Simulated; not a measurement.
# H4Si4Ga4Ca4, PBE: a self-consistent calculation at fixed positions

Program: an electronic-structure code (development build), plane waves with its own PAW datasets. The cell is strained, with displaced atoms. It was generated, and needn't be a real material.

## Input

Lengths are in Å, energies in eV and positions fractional. Keys for the starting density, mixing and convergence are left out.

```yaml
crystal:
  lattice:
    - [4.090503, -0.008817, -4.762206]
    - [-4.062647, 7.004399, 0.037046]
    - [4.027268, 0.004474, 4.707889]
  atoms:
    - { symbol: H, position: [0.364967, 0.181665, 0.30759] }
    - { symbol: H, position: [0.370637, 0.671246, 0.302896] }
    - { symbol: H, position: [0.839646, 0.152956, 0.786305] }
    - { symbol: H, position: [0.865834, 0.675372, 0.817804] }
    - { symbol: Si, position: [0.447455, 0.331938, 0.859683] }
    - { symbol: Si, position: [0.464456, 0.81852, 0.858195] }
    - { symbol: Si, position: [0.98067, 0.350042, 0.386235] }
    - { symbol: Si, position: [0.925959, 0.808157, 0.352692] }
    - { symbol: Ga, position: [0.046467, 0.163074, 0.620218] }
    - { symbol: Ga, position: [0.045692, 0.667267, 0.617882] }
    - { symbol: Ga, position: [0.530577, 0.169078, 0.122615] }
    - { symbol: Ga, position: [0.558268, 0.662067, 0.105713] }
    - { symbol: Ca, position: [0.016672, 0.011329, 0.032374] }
    - { symbol: Ca, position: [0.990705, 0.522186, 0.004877] }
    - { symbol: Ca, position: [0.463864, 0.991122, 0.480788] }
    - { symbol: Ca, position: [0.49273, 0.49093, 0.499928] }
kpoints:
  mp_grid: { grid: [3, 3, 3], shift: [0.5, 0.0, 0.0] }
magnetization:
  spin_polarized: false
scf:
  occupations: { method: fermi_dirac }
  lower_state_search: "off"
hamiltonian:
  pseudopotentials: { kind: paw }
  xc: pbe
basis:
  ecutwfc: 420
```

## Result

- Free energy: -25010.9329 eV per cell, -1563.1833 eV per atom (its zero depends on the PAW datasets)
- Energy extrapolated to zero smearing: -25010.9289 eV per cell
- Valence electrons: 112
- k-points at the start of the run: 14
- Spin: not polarised

Electrons near each atom are the smooth valence density's integral over a sphere (radii in Å: H 0.66, Si 1.40, Ga 1.40, Ca 1.40). The spheres may overlap, only waves up to 11 Å⁻¹ are summed, and the values aren't ionic charges.

| Atom | Electrons |
|---|---|
| H 1 | 0.71 |
| H 2 | 0.66 |
| H 3 | 0.64 |
| H 4 | 0.67 |
| Si 5 | 3.43 |
| Si 6 | 3.33 |
| Si 7 | 3.35 |
| Si 8 | 3.52 |
| Ga 9 | 12.23 |
| Ga 10 | 12.31 |
| Ga 11 | 12.22 |
| Ga 12 | 12.44 |
| Ca 13 | 8.48 |
| Ca 14 | 8.51 |
| Ca 15 | 8.46 |
| Ca 16 | 8.53 |

Long-wave Fourier components of the smooth valence density, as its integral over the cell times exp(-iG·r), in electrons:

| h k l | d, Å | Re | Im |
|---|---|---|---|
| 0 1 0 | 7.002 | -1.08 | 1.04 |
| 1 -1 0 | 5.678 | 2.84 | -4.85 |
| 1 0 0 | 5.667 | -0.04 | -2.66 |
| 0 0 1 | 5.612 | 0.03 | -2.06 |
| 0 1 -1 | 5.608 | 0.04 | 3.23 |
| 1 0 -1 | 4.735 | -14.5 | -12.2 |
| 1 -1 1 | 4.059 | -0.33 | -1.90 |
| 1 -1 -1 | 3.927 | 3.84 | -0.37 |
| 1 1 -1 | 3.917 | -1.20 | -1.90 |
| 1 -2 0 | 3.735 | 0.15 | 2.37 |
| 1 1 0 | 3.725 | -1.96 | -1.51 |
| 0 1 1 | 3.714 | -1.02 | -0.60 |
| 0 2 -1 | 3.710 | -0.87 | -2.30 |
| 1 -2 1 | 3.513 | 0.63 | -29.5 |

This state isn't known to be the ground state.
